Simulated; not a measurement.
# OsK2Cl6H4, PBE: a self-consistent calculation at fixed positions

Program: an electronic-structure code (development build), plane waves with its own PAW datasets. The cell is a known structure type with other elements put in, then strained and with its atoms displaced. It was generated, and needn't be a real material.

## Input

Lengths are in Å, energies in eV and positions fractional. Keys for the starting density, mixing and convergence are left out.

```yaml
crystal:
  lattice:
    - [0.106492, 6.820983, -0.020181]
    - [6.987762, 0.106492, -0.07605]
    - [3.611235, 3.48075, -5.811957]
  atoms:
    - { symbol: Os, position: [0.50069, 0.500991, 0.002925] }
    - { symbol: K, position: [0.25508, 0.744868, 0.505621] }
    - { symbol: K, position: [0.755271, 0.244568, 0.500292] }
    - { symbol: Cl, position: [0.318325, 0.310157, 0.370586] }
    - { symbol: Cl, position: [0.685654, 0.690348, 0.627807] }
    - { symbol: Cl, position: [0.746968, 0.745843, 0.012352] }
    - { symbol: Cl, position: [0.751718, 0.242588, 0.003688] }
    - { symbol: Cl, position: [0.240117, 0.241418, 0.008348] }
    - { symbol: Cl, position: [0.248673, 0.748676, 0.003476] }
    - { symbol: H, position: [0.869074, 0.868289, 0.005558] }
    - { symbol: H, position: [0.872486, 0.126635, 0.997784] }
    - { symbol: H, position: [0.127389, 0.133249, 0.992489] }
    - { symbol: H, position: [0.128654, 0.878288, 0.001041] }
kpoints:
  mp_grid: { grid: [3, 3, 3], shift: [0.5, 0.5, 0.5] }
magnetization:
  spin_polarized: false
scf:
  occupations: { method: fermi_dirac, width: 0.0128 }
  lower_state_search: "off"
hamiltonian:
  pseudopotentials: { kind: paw }
  xc: pbe
basis:
  ecutwfc: 420
```

## Result

- Free energy: -21000.5750 eV per cell, -1615.4288 eV per atom (its zero depends on the PAW datasets)
- Energy extrapolated to zero smearing: -21000.5699 eV per cell
- Valence electrons: 80
- k-points at the start of the run: 14
- Spin: not polarised

Electrons near each atom are the smooth valence density's integral over a sphere (radii in Å: Os 1.40, K 1.40, Cl 1.28, H 0.66). The spheres may overlap, only waves up to 11 Å⁻¹ are summed, and the values aren't ionic charges.

| Atom | Electrons |
|---|---|
| Os 1 | 15.39 |
| K 2 | 7.77 |
| K 3 | 7.77 |
| Cl 4 | 6.49 |
| Cl 5 | 6.44 |
| Cl 6 | 6.58 |
| Cl 7 | 6.62 |
| Cl 8 | 6.56 |
| Cl 9 | 6.59 |
| H 10 | 0.95 |
| H 11 | 1.00 |
| H 12 | 0.95 |
| H 13 | 0.91 |

Long-wave Fourier components of the smooth valence density, as its integral over the cell times exp(-iG·r), in electrons:

| h k l | d, Å | Re | Im |
|---|---|---|---|
| 0 1 1 | 6.032 | -16.1 | 0.31 |
| 0 1 0 | 5.916 | -15.3 | 0.11 |
| 1 0 1 | 5.882 | -15.0 | 0.32 |
| 1 0 0 | 5.855 | -15.7 | 0.13 |
| 0 0 1 | 5.763 | 17.4 | -1.03 |
| 1 1 1 | 4.956 | 11.7 | -0.37 |
| 1 -1 0 | 4.806 | 11.6 | 1.13 |
| 1 1 2 | 3.794 | 18.1 | -0.66 |
| 1 1 0 | 3.722 | 17.6 | -0.54 |
| 1 -1 -1 | 3.711 | 18.0 | 0.41 |
| 1 -1 1 | 3.671 | 17.3 | -1.22 |
| 0 2 1 | 3.492 | 13.4 | -0.16 |
| 2 0 1 | 3.409 | 13.2 | -1.31 |
| 0 1 2 | 3.398 | 0.42 | 0.47 |

This state isn't known to be the ground state.
